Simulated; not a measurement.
# Br2O5Sr3Co2, a composed functional: a self-consistent calculation at fixed positions

Program: an electronic-structure code (development build), plane waves with its own PAW datasets. The cell is a known structure type with other elements put in, then strained and with its atoms displaced. It was generated, and needn't be a real material.

## Input

Lengths are in Å, energies in eV and positions fractional. Keys for the starting density, mixing and convergence are left out.

```yaml
crystal:
  lattice:
    - [0.091635, 3.94314, -0.022531]
    - [4.011973, 0.091635, 0.029966]
    - [1.959896, 2.08649, -12.324681]
  atoms:
    - { symbol: Br, position: [0.296498, 0.304249, 0.410631] }
    - { symbol: Br, position: [0.701251, 0.698031, 0.586077] }
    - { symbol: O, position: [0.510298, 0.50766, 0.99906] }
    - { symbol: Sr, position: [0.001567, 0.997099, 0.999377] }
    - { symbol: Sr, position: [0.15748, 0.174742, 0.685491] }
    - { symbol: Sr, position: [0.837335, 0.839891, 0.321063] }
    - { symbol: Co, position: [0.416563, 0.418862, 0.156447] }
    - { symbol: Co, position: [0.581489, 0.578991, 0.845257] }
    - { symbol: O, position: [0.095498, 0.602315, 0.818803] }
    - { symbol: O, position: [0.579654, 0.09709, 0.81651] }
    - { symbol: O, position: [0.922721, 0.40464, 0.179917] }
    - { symbol: O, position: [0.412409, 0.907366, 0.181312] }
kpoints:
  mp_grid: { grid: [5, 5, 2], shift: [0.0, 0.5, 0.5] }
magnetization:
  spin_polarized: false
scf:
  occupations: { method: fermi_dirac, width: 0.0796 }
  lower_state_search: "off"
hamiltonian:
  pseudopotentials: { kind: paw }
  xc: { exchange: rpbe, correlation: pbe }
basis:
  ecutwfc: 420
```

## Result

- Free energy: -29348.2013 eV per cell, -2445.6834 eV per atom (its zero depends on the PAW datasets)
- Energy extrapolated to zero smearing: -29348.0717 eV per cell
- Valence electrons: 108
- k-points at the start of the run: 25
- Spin: not polarised

Electrons near each atom are the smooth valence density's integral over a sphere (radii in Å: Br 1.40, O 0.95, Sr 1.40, Co 1.39). The spheres may overlap, only waves up to 11 Å⁻¹ are summed, and the values aren't ionic charges.

| Atom | Electrons |
|---|---|
| Br 1 | 6.23 |
| Br 2 | 6.22 |
| O 3 | 5.63 |
| Sr 4 | 7.94 |
| Sr 5 | 8.10 |
| Sr 6 | 8.08 |
| Co 7 | 16.90 |
| Co 8 | 16.93 |
| O 9 | 5.61 |
| O 10 | 5.61 |
| O 11 | 5.61 |
| O 12 | 5.60 |

Long-wave Fourier components of the smooth valence density, as its integral over the cell times exp(-iG·r), in electrons:

| h k l | d, Å | Re | Im |
|---|---|---|---|
| 0 0 1 | 12.327 | 24.7 | 0.07 |
| 0 0 2 | 6.163 | -18.3 | 0.62 |
| 0 0 3 | 4.109 | -23.6 | -0.43 |
| 0 1 0 | 3.966 | -20.0 | 0.00 |
| 0 1 1 | 3.947 | -18.7 | -0.07 |
| 1 0 1 | 3.898 | -19.2 | -0.54 |
| 1 0 0 | 3.883 | -19.3 | -0.52 |
| 0 1 -1 | 3.625 | -6.96 | 0.50 |
| 0 1 2 | 3.581 | -8.71 | 1.37 |
| 1 0 2 | 3.569 | -8.17 | 0.85 |
| 1 0 -1 | 3.536 | -6.81 | -0.10 |
| 0 1 -2 | 3.134 | 16.8 | 0.83 |
| 1 0 3 | 3.096 | 15.7 | 0.48 |
| 0 1 3 | 3.087 | 15.2 | -0.43 |

This state isn't known to be the ground state.
